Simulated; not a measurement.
# SiF3, r2SCAN: a self-consistent calculation at fixed positions

Program: an electronic-structure code (development build), plane waves with its own PAW datasets. The cell is a known structure type with other elements put in, at an estimated volume. It was generated, and needn't be a real material.

## Input

Lengths are in Å, energies in eV and positions fractional. Keys for the starting density, mixing and convergence are left out.

```yaml
crystal:
  lattice:
    - [3.872234, 0.0, 0.0]
    - [0.0, 3.872234, 0.0]
    - [0.0, 0.0, 3.872234]
  atoms:
    - { symbol: Si, position: [0.0, 0.0, 0.0] }
    - { symbol: F, position: [0.5, 0.0, 0.0] }
    - { symbol: F, position: [0.0, 0.5, 0.0] }
    - { symbol: F, position: [0.0, 0.0, 0.5] }
kpoints:
  mp_grid: { grid: [5, 5, 5], shift: [0.0, 0.0, 0.0] }
magnetization:
  spin_polarized: false
scf:
  occupations: { method: fermi_dirac }
  lower_state_search: "off"
hamiltonian:
  pseudopotentials: { kind: paw }
  xc: r2scan
basis:
  ecutwfc: 500
```

## Result

- Free energy: -3069.0226 eV per cell, -767.2557 eV per atom (its zero depends on the PAW datasets)
- Energy extrapolated to zero smearing: -3069.0091 eV per cell
- Valence electrons: 25
- k-points at the start of the run: 10
- Spin: not polarised

Electrons near each atom are the smooth valence density's integral over a sphere (radii in Å: Si 1.40, F 0.96). The spheres may overlap, only waves up to 11 Å⁻¹ are summed, and the values aren't ionic charges.

| Atom | Electrons |
|---|---|
| Si 1 | 3.90 |
| F 2 | 6.75 |
| F 3 | 6.75 |
| F 4 | 6.75 |

Long-wave Fourier components of the smooth valence density, as its integral over the cell times exp(-iG·r), in electrons:

| h k l | d, Å | Re | Im |
|---|---|---|---|
| 0 0 1 | 3.872 | 7.52 | 0.00 |
| 0 1 0 | 3.872 | 7.52 | 0.00 |
| 1 0 0 | 3.872 | 7.52 | 0.00 |
| 0 1 1 | 2.738 | -4.59 | 0.00 |
| 0 1 -1 | 2.738 | -4.59 | 0.00 |
| 1 0 1 | 2.738 | -4.59 | 0.00 |
| 1 0 -1 | 2.738 | -4.59 | 0.00 |
| 1 1 0 | 2.738 | -4.59 | 0.00 |
| 1 -1 0 | 2.738 | -4.59 | 0.00 |
| 1 1 1 | 2.236 | -13.1 | 0.00 |
| 1 1 -1 | 2.236 | -13.1 | 0.00 |
| 1 -1 1 | 2.236 | -13.1 | 0.00 |
| 1 -1 -1 | 2.236 | -13.1 | 0.00 |
| 0 0 2 | 1.936 | 11.6 | 0.00 |

This state isn't known to be the ground state.
